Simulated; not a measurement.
# FeC6Rb2Na, r2SCAN: a self-consistent calculation at fixed positions

Program: an electronic-structure code (development build), plane waves with its own PAW datasets. The cell is a known structure type with other elements put in, then strained and with its atoms displaced. It was generated, and needn't be a real material.

## Input

Lengths are in Å, energies in eV and positions fractional. Keys for the starting density, mixing and convergence are left out.

```yaml
crystal:
  lattice:
    - [0.005016, 4.134828, 4.148916]
    - [4.140303, -0.002341, 4.156273]
    - [4.147183, 4.149065, -0.009221]
  atoms:
    - { symbol: Fe, position: [0.012109, 0.007249, 0.983611] }
    - { symbol: C, position: [0.794348, 0.229583, 0.215135] }
    - { symbol: C, position: [0.162777, 0.802295, 0.239225] }
    - { symbol: C, position: [0.207791, 0.77556, 0.814653] }
    - { symbol: C, position: [0.772441, 0.268039, 0.749892] }
    - { symbol: C, position: [0.219808, 0.215363, 0.782925] }
    - { symbol: C, position: [0.794554, 0.775441, 0.184791] }
    - { symbol: Rb, position: [0.287981, 0.227346, 0.264044] }
    - { symbol: Rb, position: [0.707573, 0.764435, 0.785449] }
    - { symbol: Na, position: [0.453326, 0.474998, 0.541255] }
kpoints:
  mp_grid: { grid: [4, 4, 4], shift: [0.0, 0.0, 0.0] }
magnetization:
  spin_polarized: false
scf:
  occupations: { method: fermi_dirac, width: 0.14 }
  lower_state_search: "off"
hamiltonian:
  pseudopotentials: { kind: paw }
  xc: r2scan
basis:
  ecutwfc: 500
```

## Result

- Free energy: -14015.6330 eV per cell, -1401.5633 eV per atom (its zero depends on the PAW datasets)
- Energy extrapolated to zero smearing: -14015.4212 eV per cell
- Valence electrons: 67
- k-points at the start of the run: 36
- Spin: not polarised

Electrons near each atom are the smooth valence density's integral over a sphere (radii in Å: Fe 1.40, C 1.06, Rb 1.40, Na 1.40). The spheres may overlap, only waves up to 11 Å⁻¹ are summed, and the values aren't ionic charges.

| Atom | Electrons |
|---|---|
| Fe 1 | 18.48 |
| C 2 | 3.34 |
| C 3 | 3.54 |
| C 4 | 3.63 |
| C 5 | 3.28 |
| C 6 | 3.57 |
| C 7 | 3.34 |
| Rb 8 | 7.57 |
| Rb 9 | 7.59 |
| Na 10 | 8.85 |

Long-wave Fourier components of the smooth valence density, as its integral over the cell times exp(-iG·r), in electrons:

| h k l | d, Å | Re | Im |
|---|---|---|---|
| 0 0 1 | 4.800 | 11.0 | 3.34 |
| 0 1 0 | 4.790 | 10.2 | -1.97 |
| 1 1 1 | 4.786 | 10.4 | -1.87 |
| 1 0 0 | 4.779 | 8.33 | -2.94 |
| 1 1 0 | 4.157 | 14.7 | 1.03 |
| 1 0 1 | 4.143 | 15.9 | 0.66 |
| 0 1 1 | 4.141 | 15.8 | 1.72 |
| 0 1 -1 | 2.940 | 21.5 | 4.17 |
| 1 0 -1 | 2.935 | 20.9 | 3.70 |
| 1 2 1 | 2.933 | 21.5 | -0.02 |
| 1 1 2 | 2.933 | 22.0 | -0.20 |
| 2 1 1 | 2.929 | 21.3 | -0.33 |
| 1 -1 0 | 2.925 | 22.1 | -1.59 |
| 1 1 -1 | 2.509 | 2.48 | -6.11 |

This state isn't known to be the ground state.
